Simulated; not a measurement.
# Eu2F4, PBE +U: a self-consistent calculation at fixed positions

Program: an electronic-structure code (development build), plane waves with its own PAW datasets. The cell is a known structure type with other elements put in, at an estimated volume. It was generated, and needn't be a real material.

## Input

Lengths are in Å, energies in eV and positions fractional. Keys for the starting density, mixing and convergence are left out.

```yaml
crystal:
  lattice:
    - [2.91400685, 2.91400685, 0.0]
    - [-2.91400685, 2.91400685, 0.0]
    - [0.0, 0.0, 5.82801369]
  atoms:
    - { symbol: Eu, position: [0.0, 0.0, 0.0], spin: 7.0 }
    - { symbol: Eu, position: [0.5, 0.5, 0.5], spin: -7.0 }
    - { symbol: F, position: [0.5, 0.0, 0.25] }
    - { symbol: F, position: [0.0, 0.5, 0.75] }
    - { symbol: F, position: [0.5, 0.0, 0.75] }
    - { symbol: F, position: [0.0, 0.5, 0.25] }
kpoints:
  mp_grid: { grid: [5, 5, 3], shift: [0.5, 0.5, 0.0] }
magnetization:
  spin_polarized: true
scf:
  occupations: { method: gaussian, width: 0.0707 }
hamiltonian:
  pseudopotentials: { kind: paw }
  xc: pbe
  hubbard:
    projectors: all-electron-ortho-atomic
    sites: [{ species: Eu, l: f, u_eff: 6.2 }]
basis:
  ecutwfc: 420
```

## Result

- Free energy: -20777.6173 eV per cell, -3462.9362 eV per atom (its zero depends on the PAW datasets)
- Energy extrapolated to zero smearing: -20777.6173 eV per cell
- Valence electrons: 62
- k-points at the start of the run: 12
- Spin: collinear
- Total spin moment of the cell: about 0.0 μB

Electrons near each atom are the smooth valence density's integral over a sphere (radii in Å: Eu 1.40, F 0.96). The spheres may overlap, only waves up to 11 Å⁻¹ are summed, and the values aren't ionic charges. The spin moments are the program's own, from other spheres that don't overlap.

| Atom | Electrons | Spin moment, μB |
|---|---|---|
| Eu 1 | 14.88 | 6.79 |
| Eu 2 | 14.88 | -6.79 |
| F 3 | 6.72 | 0.00 |
| F 4 | 6.72 | 0.00 |
| F 5 | 6.72 | 0.00 |
| F 6 | 6.72 | 0.00 |

Long-wave Fourier components of the smooth valence density, as its integral over the cell times exp(-iG·r), in electrons:

| h k l | d, Å | Re | Im |
|---|---|---|---|
| 0 1 1 | 3.365 | 21.7 | 0.00 |
| 0 1 -1 | 3.365 | 21.7 | 0.00 |
| 1 0 1 | 3.365 | 21.7 | 0.00 |
| 1 0 -1 | 3.365 | 21.7 | 0.00 |
| 1 1 0 | 2.914 | -2.60 | 0.00 |
| 1 -1 0 | 2.914 | -2.60 | 0.00 |
| 0 0 2 | 2.914 | -2.60 | 0.00 |
| 0 2 0 | 2.061 | 29.4 | 0.00 |
| 2 0 0 | 2.061 | 29.4 | 0.00 |
| 1 1 2 | 2.061 | 29.4 | 0.00 |
| 1 1 -2 | 2.061 | 29.4 | 0.00 |
| 1 -1 2 | 2.061 | 29.4 | 0.00 |
| 1 -1 -2 | 2.061 | 29.4 | 0.00 |
| 1 2 1 | 1.757 | 9.66 | 0.00 |

This state isn't known to be the ground state.
